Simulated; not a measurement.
# Zn2I4, PBE with spin-orbit coupling: a self-consistent calculation at fixed positions

Program: an electronic-structure code (development build), plane waves with its own PAW datasets. The cell is strained, with displaced atoms. It was generated, and needn't be a real material.

## Input

Lengths are in Å, energies in eV and positions fractional. Keys for the starting density, mixing and convergence are left out.

```yaml
crystal:
  lattice:
    - [6.51802, 3.547189, -0.130651]
    - [-2.21911, 3.627619, 0.126322]
    - [-0.197718, 0.110307, 6.617477]
  atoms:
    - { symbol: Zn, position: [0.014128, 0.96352, 0.027553] }
    - { symbol: Zn, position: [0.499768, 0.517928, 0.985883] }
    - { symbol: I, position: [0.140331, 0.567765, 0.219387] }
    - { symbol: I, position: [0.63166, 0.927781, 0.255906] }
    - { symbol: I, position: [0.306919, 0.960286, 0.710232] }
    - { symbol: I, position: [0.832905, 0.499924, 0.713134] }
kpoints:
  mp_grid: { grid: [3, 4, 3], shift: [0.0, 0.0, 0.5] }
magnetization:
  noncollinear: true
  spin_orbit: true
scf:
  occupations: { method: fermi_dirac }
hamiltonian:
  pseudopotentials: { kind: paw_fr }
  xc: pbe
basis:
  ecutwfc: 420
```

## Result

- Free energy: -36703.3841 eV per cell, -6117.2307 eV per atom (its zero depends on the PAW datasets)
- Energy extrapolated to zero smearing: -36703.3835 eV per cell
- Valence electrons: 92
- k-points at the start of the run: 19
- Spin: spinor wavefunctions, with every site's spin moment under 0.01 μB

Electrons near each atom are the smooth valence density's integral over a sphere (radii in Å: Zn 1.40, I 1.40). The spheres may overlap, only waves up to 11 Å⁻¹ are summed, and the values aren't ionic charges.

| Atom | Electrons |
|---|---|
| Zn 1 | 11.12 |
| Zn 2 | 10.80 |
| I 3 | 15.20 |
| I 4 | 15.06 |
| I 5 | 15.05 |
| I 6 | 15.04 |

Long-wave Fourier components of the smooth valence density, as the integral over the cell of the density times exp(-iG·r), in electrons:

| h k l | d, Å | Re | Im |
|---|---|---|---|
| 1 0 0 | 7.408 | 1.58 | -2.56 |
| 0 0 1 | 6.606 | 16.7 | -1.33 |
| 1 0 -1 | 5.013 | 1.05 | -2.96 |
| 1 0 1 | 4.852 | 1.90 | -2.75 |
| 0 1 0 | 4.242 | -0.75 | 17.4 |
| 1 -1 0 | 3.761 | -9.02 | -5.38 |
| 2 0 0 | 3.704 | 0.15 | -7.02 |
| 0 1 1 | 3.667 | 4.59 | 0.36 |
| 1 1 0 | 3.606 | -2.81 | -5.93 |
| 0 1 -1 | 3.479 | -9.92 | 5.83 |
| 1 -1 -1 | 3.369 | -15.1 | 2.50 |
| 0 0 2 | 3.303 | -23.5 | -14.9 |
| 2 0 -1 | 3.277 | 57.6 | 3.99 |
| 1 1 1 | 3.210 | 51.9 | 12.5 |

This state isn't known to be the ground state.
